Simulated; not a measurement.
# F3Mo, r2SCAN: a self-consistent calculation at fixed positions

Program: an electronic-structure code (development build), plane waves with its own PAW datasets. The cell matches entry 2311072 of the Crystallography Open Database, at 1.045 times its volume per atom.

## Input

Lengths are in Å, energies in eV and positions fractional. Keys for the starting density, mixing and convergence are left out.

```yaml
crystal:
  lattice:
    - [3.95582, 0.0, 0.0]
    - [0.0, 3.95582, 0.0]
    - [0.0, 0.0, 3.95582]
  atoms:
    - { symbol: F, position: [0.5, 0.0, 0.0] }
    - { symbol: F, position: [0.0, 0.5, 0.0] }
    - { symbol: F, position: [0.0, 0.0, 0.5] }
    - { symbol: Mo, position: [0.0, 0.0, 0.0] }
kpoints:
  mp_grid: { grid: [5, 5, 5], shift: [0.5, 0.5, 0.5] }
magnetization:
  spin_polarized: false
scf:
  occupations: { method: methfessel_paxton, width: 0.1538 }
  lower_state_search: "off"
hamiltonian:
  pseudopotentials: { kind: paw }
  xc: r2scan
basis:
  ecutwfc: 500
```

## Result

- Free energy: -7396.9488 eV per cell, -1849.2372 eV per atom (its zero depends on the PAW datasets)
- Energy extrapolated to zero smearing: -7396.9488 eV per cell
- Valence electrons: 35
- k-points at the start of the run: 10
- Spin: not polarised

Electrons near each atom are the smooth valence density's integral over a sphere (radii in Å: F 0.96, Mo 1.40). The spheres may overlap, only waves up to 11 Å⁻¹ are summed, and the values aren't ionic charges.

| Atom | Electrons |
|---|---|
| F 1 | 6.81 |
| F 2 | 6.81 |
| F 3 | 6.81 |
| Mo 4 | 13.16 |

Long-wave Fourier components of the smooth valence density, as the integral over the cell of the density times exp(-iG·r), in electrons:

| h k l | d, Å | Re | Im |
|---|---|---|---|
| 0 0 1 | 3.956 | 15.6 | 0.00 |
| 0 1 0 | 3.956 | 15.6 | 0.00 |
| 1 0 0 | 3.956 | 15.6 | 0.00 |
| 0 1 1 | 2.797 | 1.85 | 0.00 |
| 0 1 -1 | 2.797 | 1.85 | 0.00 |
| 1 0 1 | 2.797 | 1.85 | 0.00 |
| 1 0 -1 | 2.797 | 1.85 | 0.00 |
| 1 1 0 | 2.797 | 1.85 | 0.00 |
| 1 -1 0 | 2.797 | 1.85 | 0.00 |
| 1 1 1 | 2.284 | -8.07 | 0.00 |
| 1 1 -1 | 2.284 | -8.07 | 0.00 |
| 1 -1 1 | 2.284 | -8.07 | 0.00 |
| 1 -1 -1 | 2.284 | -8.07 | 0.00 |
| 0 0 2 | 1.978 | 16.2 | 0.00 |

This state isn't known to be the ground state.
